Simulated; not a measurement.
# Fe2PrGe2, PBE: a self-consistent calculation at fixed positions

Program: an electronic-structure code (development build), plane waves with its own PAW datasets. The cell is strained, with displaced atoms. It was generated, and needn't be a real material.

## Input

Lengths are in Å, energies in eV and positions fractional. Keys for the starting density, mixing and convergence are left out.

```yaml
crystal:
  lattice:
    - [-0.038178, 4.044343, -0.028179]
    - [3.972012, -0.038178, 0.024222]
    - [1.935438, 2.039705, -5.303099]
  atoms:
    - { symbol: Fe, position: [0.773739, 0.295633, 0.548129] }
    - { symbol: Fe, position: [0.261235, 0.765789, 0.466052] }
    - { symbol: Pr, position: [0.996994, 0.991221, 0.969128] }
    - { symbol: Ge, position: [0.460299, 0.390687, 0.225403] }
    - { symbol: Ge, position: [0.572745, 0.648649, 0.781473] }
kpoints:
  mp_grid: { grid: [5, 5, 4], shift: [0.0, 0.0, 0.0] }
magnetization:
  spin_polarized: true
scf:
  occupations: { method: fermi_dirac, width: 0.0349 }
hamiltonian:
  pseudopotentials: { kind: paw }
  xc: pbe
basis:
  ecutwfc: 420
```

## Result

- Free energy: -24486.3882 eV per cell, -4897.2776 eV per atom (its zero depends on the PAW datasets)
- Energy extrapolated to zero smearing: -24486.3681 eV per cell
- Valence electrons: 73
- k-points at the start of the run: 51
- Spin: collinear
- Total spin moment of the cell: about 2.2 μB

Electrons near each atom are the smooth valence density's integral over a sphere (radii in Å: Fe 1.40, Pr 1.40, Ge 1.40). The spheres may overlap, only waves up to 11 Å⁻¹ are summed, and the values aren't ionic charges. The spin moments are the program's own, from other spheres that don't overlap.

| Atom | Electrons | Spin moment, μB |
|---|---|---|
| Fe 1 | 15.74 | 2.07 |
| Fe 2 | 15.67 | 2.23 |
| Pr 3 | 10.56 | -1.92 |
| Ge 4 | 13.32 | -0.03 |
| Ge 5 | 13.45 | -0.02 |

Long-wave Fourier components of the smooth valence density, as the integral over the cell of the density times exp(-iG·r), in electrons:

| h k l | d, Å | Re | Im |
|---|---|---|---|
| 0 0 1 | 5.301 | -13.7 | 3.02 |
| 1 0 1 | 3.795 | -11.1 | 4.14 |
| 1 0 0 | 3.761 | -11.9 | 2.18 |
| 0 1 0 | 3.733 | -9.83 | 2.72 |
| 0 1 1 | 3.704 | -2.20 | 2.37 |
| 1 -1 0 | 2.861 | -0.05 | -1.69 |
| 1 1 1 | 2.807 | 3.33 | 3.81 |
| 1 0 2 | 2.679 | 29.0 | -2.39 |
| 0 1 -1 | 2.655 | 11.7 | -1.19 |
| 0 0 2 | 2.650 | 5.57 | 0.84 |
| 1 0 -1 | 2.643 | 12.2 | -1.35 |
| 0 1 2 | 2.624 | -0.60 | 4.17 |
| 1 -1 1 | 2.537 | 19.3 | 1.44 |
| 1 -1 -1 | 2.498 | 33.2 | 1.97 |

This state isn't known to be the ground state. An open f shell has many self-consistent states, and a run often ends in a higher one.
